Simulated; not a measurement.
# Ni2Sb2Fe2, PBE +U with spin-orbit coupling: a self-consistent calculation at fixed positions

Program: an electronic-structure code (development build), plane waves with its own PAW datasets. The cell is a known structure type with other elements put in, at an estimated volume. It was generated, and needn't be a real material.

## Input

Lengths are in Å, energies in eV and positions fractional. Keys for the starting density, mixing and convergence are left out.

```yaml
crystal:
  lattice:
    - [2.896554, 5.793108, 2.896554]
    - [2.896554, 0.0, 2.896554]
    - [-2.896554, 0.0, 2.896554]
  atoms:
    - { symbol: Ni, position: [0.25, 0.25, 0.0], spin: 2, spin_axis: [0.40825, 0.8165, 0.40825] }
    - { symbol: Ni, position: [0.75, 0.25, 0.5], spin: 2, spin_axis: [0.40825, 0.8165, 0.40825] }
    - { symbol: Sb, position: [0.0, 0.0, 0.0] }
    - { symbol: Sb, position: [0.5, 0.0, 0.5] }
    - { symbol: Fe, position: [0.0, 0.5, 0.5], spin: 4, spin_axis: [0.40825, 0.8165, 0.40825] }
    - { symbol: Fe, position: [0.5, 0.5, 0.0], spin: 4, spin_axis: [0.40825, 0.8165, 0.40825] }
kpoints:
  mp_grid: { grid: [3, 5, 5], shift: [0.0, 0.0, 0.5] }
magnetization:
  noncollinear: true
  spin_orbit: true
scf:
  occupations: { method: fermi_dirac }
hamiltonian:
  pseudopotentials: { kind: paw_fr }
  xc: pbe
  hubbard:
    projectors: all-electron-ortho-atomic
    sites:
      - { species: Fe, l: d, u_eff: 3.52 }
      - { species: Ni, l: d, u_eff: 1.03 }
basis:
  ecutwfc: 420
```

## Result

- Free energy: -33610.7668 eV per cell, -5601.7945 eV per atom (its zero depends on the PAW datasets)
- Energy extrapolated to zero smearing: -33610.7341 eV per cell
- Valence electrons: 98
- k-points at the start of the run: 40
- Spin: spinor wavefunctions
- Total spin moment of the cell: about (3.3, 5.2, 3.3) μB

Electrons near each atom are the smooth valence density's integral over a sphere (radii in Å: Ni 1.38, Sb 1.40, Fe 1.40). The spheres may overlap, only waves up to 11 Å⁻¹ are summed, and the values aren't ionic charges. The spin moments are the program's own, under a smooth weight round each atom that overlaps its neighbours', so an atom can show some of a neighbour's spin and they needn't add up to the total.

| Atom | Electrons | Spin moment (x, y, z), μB |
|---|---|---|
| Ni 1 | 18.12 | 0.13, 0.20, 0.13 |
| Ni 2 | 18.12 | 0.13, 0.20, 0.13 |
| Sb 3 | 13.32 | -0.01, -0.02, -0.01 |
| Sb 4 | 13.32 | -0.01, -0.02, -0.01 |
| Fe 5 | 15.36 | 1.45, 2.28, 1.45 |
| Fe 6 | 15.36 | 1.45, 2.28, 1.45 |

Eigenvalues of the Hubbard occupation matrices (spin and orbital together):

- Ni 1 3d: 0.84 0.84 0.85 0.90 0.90 0.90 0.91 0.92 0.96 0.97
- Ni 2 3d: 0.84 0.84 0.85 0.90 0.90 0.90 0.91 0.92 0.96 0.97
- Fe 5 3d: 0.10 0.12 0.24 0.24 0.93 0.98 0.98 0.98 0.99 0.99
- Fe 6 3d: 0.10 0.12 0.24 0.24 0.93 0.98 0.98 0.98 0.99 0.99

Long-wave Fourier components of the smooth valence density, as the integral over the cell of the density times exp(-iG·r), in electrons:

| h k l | d, Å | Re | Im |
|---|---|---|---|
| 0 1 0 | 3.345 | -4.67 | -28.7 |
| 1 0 1 | 3.345 | -4.75 | -28.7 |
| 1 0 -1 | 3.345 | -4.75 | -28.7 |
| 2 1 0 | 3.345 | -4.79 | 28.7 |
| 1 1 1 | 2.897 | 12.6 | 0.05 |
| 1 1 -1 | 2.897 | 12.6 | 0.05 |
| 2 0 0 | 2.897 | 12.7 | -0.02 |
| 0 0 2 | 2.048 | 50.5 | 0.00 |
| 1 -1 1 | 2.048 | 50.4 | 0.01 |
| 1 -1 -1 | 2.048 | 50.4 | 0.01 |
| 2 2 0 | 2.048 | 50.4 | -0.02 |
| 3 1 1 | 2.048 | 50.7 | -0.01 |
| 3 1 -1 | 2.048 | 50.7 | -0.01 |
| 3 2 1 | 1.747 | -4.76 | -18.4 |

This state isn't known to be the ground state.
